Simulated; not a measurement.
# Ba2Co2S4, r2SCAN: a self-consistent calculation at fixed positions

Program: an electronic-structure code (development build), plane waves with its own PAW datasets. The cell matches entry 2010018 of the Crystallography Open Database, at 1.008 times its volume per atom.

## Input

Lengths are in Å, energies in eV and positions fractional. Keys for the starting density, mixing and convergence are left out.

```yaml
crystal:
  lattice:
    - [4.58593264, 0.0, 0.0]
    - [0.0, 8.96227422, 0.0]
    - [-0.034397, 0.0, 4.58279379]
  atoms:
    - { symbol: Ba, position: [0.75, 0.1976, 0.75] }
    - { symbol: Ba, position: [0.25, 0.8024, 0.25] }
    - { symbol: Co, position: [0.75, 0.5938, 0.75], spin: 3.0 }
    - { symbol: Co, position: [0.25, 0.4062, 0.25], spin: -3.0 }
    - { symbol: S, position: [0.75, 0.849, 0.75] }
    - { symbol: S, position: [0.25, 0.151, 0.25] }
    - { symbol: S, position: [0.75, 0.5, 0.25] }
    - { symbol: S, position: [0.25, 0.5, 0.75] }
kpoints:
  mp_grid: { grid: [4, 2, 4], shift: [0.0, 0.5, 0.0] }
magnetization:
  spin_polarized: true
scf:
  occupations: { method: fermi_dirac }
hamiltonian:
  pseudopotentials: { kind: paw }
  xc: r2scan
basis:
  ecutwfc: 500
```

## Result

- Free energy: -25826.4152 eV per cell, -3228.3019 eV per atom (its zero depends on the PAW datasets)
- Energy extrapolated to zero smearing: -25826.3861 eV per cell
- Valence electrons: 78
- k-points at the start of the run: 10
- Spin: collinear
- Total spin moment of the cell: about 0.0 μB

Electrons near each atom are the smooth valence density's integral over a sphere (radii in Å: Ba 1.40, Co 1.39, S 1.32). The spheres may overlap, only waves up to 11 Å⁻¹ are summed, and the values aren't ionic charges. The spin moments are the program's own, from other spheres that don't overlap.

| Atom | Electrons | Spin moment, μB |
|---|---|---|
| Ba 1 | 7.34 | 0.01 |
| Ba 2 | 7.34 | -0.01 |
| Co 3 | 16.42 | 2.29 |
| Co 4 | 16.42 | -2.29 |
| S 5 | 5.39 | 0.06 |
| S 6 | 5.39 | -0.06 |
| S 7 | 5.46 | 0.00 |
| S 8 | 5.46 | 0.00 |

Long-wave Fourier components of the smooth valence density, as the integral over the cell of the density times exp(-iG·r), in electrons:

| h k l | d, Å | Re | Im |
|---|---|---|---|
| 0 1 0 | 8.962 | -26.1 | 0.00 |
| 0 2 0 | 4.481 | 7.59 | 0.00 |
| 1 1 0 | 4.082 | -12.3 | 0.00 |
| 1 -1 0 | 4.082 | 12.3 | 0.00 |
| 0 1 1 | 4.080 | -12.3 | 0.00 |
| 0 1 -1 | 4.080 | 12.3 | 0.00 |
| 1 0 -1 | 3.254 | 33.8 | 0.00 |
| 1 0 1 | 3.229 | -33.6 | 0.00 |
| 1 2 0 | 3.205 | 22.8 | 0.00 |
| 1 -2 0 | 3.205 | -22.8 | 0.00 |
| 0 2 1 | 3.204 | 22.8 | 0.00 |
| 0 2 -1 | 3.204 | -22.8 | 0.00 |
| 1 1 -1 | 3.058 | -9.90 | 0.03 |
| 1 -1 -1 | 3.058 | -9.90 | -0.03 |

This state isn't known to be the ground state.
